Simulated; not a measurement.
# Br6TeCs2, PBE: a self-consistent calculation at fixed positions

Program: an electronic-structure code (development build), plane waves with its own PAW datasets. The cell is strained, with displaced atoms. It was generated, and needn't be a real material.

## Input

Lengths are in Å, energies in eV and positions fractional. Keys for the starting density, mixing and convergence are left out.

```yaml
crystal:
  lattice:
    - [0.033522, 5.53419, 5.513573]
    - [5.583359, -0.051575, 5.59867]
    - [5.558022, 5.59395, -0.026238]
  atoms:
    - { symbol: Br, position: [0.729312, 0.24992, 0.299182] }
    - { symbol: Br, position: [0.29049, 0.727451, 0.2034] }
    - { symbol: Br, position: [0.262982, 0.729505, 0.778388] }
    - { symbol: Br, position: [0.752872, 0.227859, 0.765381] }
    - { symbol: Br, position: [0.23963, 0.244902, 0.727028] }
    - { symbol: Br, position: [0.744287, 0.731417, 0.270643] }
    - { symbol: Te, position: [0.945939, 0.040798, 0.026363] }
    - { symbol: Cs, position: [0.276641, 0.245875, 0.270992] }
    - { symbol: Cs, position: [0.783639, 0.764412, 0.733907] }
kpoints:
  mp_grid: { grid: [3, 3, 3], shift: [0.5, 0.0, 0.0] }
magnetization:
  spin_polarized: false
scf:
  occupations: { method: methfessel_paxton, width: 0.1294 }
  lower_state_search: "off"
hamiltonian:
  pseudopotentials: { kind: paw }
  xc: pbe
basis:
  ecutwfc: 420
```

## Result

- Free energy: -35029.4396 eV per cell, -3892.1600 eV per atom (its zero depends on the PAW datasets)
- Energy extrapolated to zero smearing: -35029.4396 eV per cell
- Valence electrons: 76
- k-points at the start of the run: 14
- Spin: not polarised

Electrons near each atom are the smooth valence density's integral over a sphere (radii in Å: Br 1.40, Te 1.40, Cs 1.40). The spheres may overlap, only waves up to 11 Å⁻¹ are summed, and the values aren't ionic charges.

| Atom | Electrons |
|---|---|
| Br 1 | 6.02 |
| Br 2 | 6.00 |
| Br 3 | 5.99 |
| Br 4 | 6.06 |
| Br 5 | 6.01 |
| Br 6 | 5.98 |
| Te 7 | 13.73 |
| Cs 8 | 6.68 |
| Cs 9 | 6.68 |

Long-wave Fourier components of the smooth valence density, as the integral over the cell of the density times exp(-iG·r), in electrons:

| h k l | d, Å | Re | Im |
|---|---|---|---|
| 0 1 0 | 6.495 | 12.8 | -3.24 |
| 0 0 1 | 6.455 | 11.9 | -1.83 |
| 1 1 1 | 6.416 | 16.0 | -0.90 |
| 1 0 0 | 6.364 | 10.7 | 4.33 |
| 1 0 1 | 5.589 | 11.3 | 3.47 |
| 1 1 0 | 5.568 | 11.7 | 3.48 |
| 0 1 1 | 5.554 | 10.0 | 0.58 |
| 0 1 -1 | 3.985 | 11.6 | 0.47 |
| 1 2 1 | 3.953 | 10.8 | -5.17 |
| 1 1 2 | 3.943 | 11.9 | -2.22 |
| 1 -1 0 | 3.936 | 10.2 | 7.35 |
| 1 0 -1 | 3.912 | 9.91 | -0.56 |
| 2 1 1 | 3.906 | 10.7 | -3.20 |
| 1 -1 1 | 3.388 | 5.53 | 4.74 |

This state isn't known to be the ground state.
